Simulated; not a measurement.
# B4Co6Er2, a composed functional: a self-consistent calculation at fixed positions

Program: an electronic-structure code (development build), plane waves with its own PAW datasets. The cell is disordered. It was generated, and needn't be a real material.

## Input

Lengths are in Å, energies in eV and positions fractional. Keys for the starting density, mixing and convergence are left out.

```yaml
crystal:
  lattice:
    - [5.411375, 0.240976, 0.116408]
    - [-0.365503, 5.424506, 0.047581]
    - [-1.401822, 0.754434, 5.22079]
  atoms:
    - { symbol: B, position: [0.923662, 0.029544, 0.94041] }
    - { symbol: B, position: [0.100649, 0.420402, 0.330271] }
    - { symbol: B, position: [0.975118, 0.154026, 0.21441] }
    - { symbol: B, position: [0.779994, 0.339688, 0.882587] }
    - { symbol: Co, position: [0.156112, 0.792516, 0.230863] }
    - { symbol: Co, position: [0.764196, 0.303655, 0.429597] }
    - { symbol: Co, position: [0.304794, 0.398476, 0.685404] }
    - { symbol: Co, position: [0.547813, 0.533293, 0.042743] }
    - { symbol: Co, position: [0.562193, 0.655452, 0.479005] }
    - { symbol: Co, position: [0.104592, 0.523299, 0.959322] }
    - { symbol: Er, position: [0.538859, 0.024035, 0.082786] }
    - { symbol: Er, position: [0.121435, 0.940669, 0.63752] }
kpoints:
  mp_grid: { grid: [4, 4, 4], shift: [0.5, 0.0, 0.5] }
magnetization:
  spin_polarized: false
scf:
  occupations: { method: fermi_dirac, width: 0.0321 }
  lower_state_search: standard
hamiltonian:
  pseudopotentials: { kind: paw }
  xc: { exchange: r2scan, correlation: pbe }
basis:
  ecutwfc: 500
```

## Result

- Free energy: -55592.3768 eV per cell, -4632.6981 eV per atom (its zero depends on the PAW datasets)
- Energy extrapolated to zero smearing: -55592.3000 eV per cell
- Valence electrons: 158
- k-points at the start of the run: 32
- Spin: not polarised

Electrons near each atom are the smooth valence density's integral over a sphere (radii in Å: B 1.15, Co 1.39, Er 1.40). The spheres may overlap, only waves up to 11 Å⁻¹ are summed, and the values aren't ionic charges.

| Atom | Electrons |
|---|---|
| B 1 | 3.09 |
| B 2 | 3.10 |
| B 3 | 3.30 |
| B 4 | 2.92 |
| Co 5 | 17.27 |
| Co 6 | 16.91 |
| Co 7 | 17.07 |
| Co 8 | 16.91 |
| Co 9 | 16.63 |
| Co 10 | 17.25 |
| Er 11 | 20.38 |
| Er 12 | 20.36 |

Long-wave Fourier components of the smooth valence density, as its integral over the cell times exp(-iG·r), in electrons:

| h k l | d, Å | Re | Im |
|---|---|---|---|
| 0 1 0 | 5.363 | -15.6 | 7.83 |
| 1 0 0 | 5.272 | -9.84 | -17.0 |
| 0 0 1 | 5.241 | 3.76 | -6.89 |
| 1 0 -1 | 4.234 | -28.1 | -15.3 |
| 0 1 1 | 4.096 | 6.87 | -4.35 |
| 1 1 0 | 3.789 | 30.0 | -0.03 |
| 1 -1 0 | 3.731 | -7.34 | -2.57 |
| 1 -1 -1 | 3.534 | -15.9 | -21.9 |
| 0 1 -1 | 3.476 | -13.6 | 9.44 |
| 1 0 1 | 3.353 | 10.7 | 5.02 |
| 1 1 -1 | 3.146 | -17.4 | 31.4 |
| 1 1 1 | 3.001 | -33.7 | 16.0 |
| 1 -1 1 | 2.707 | -23.1 | 31.4 |
| 0 2 0 | 2.682 | 25.3 | 11.1 |

This state isn't known to be the ground state.
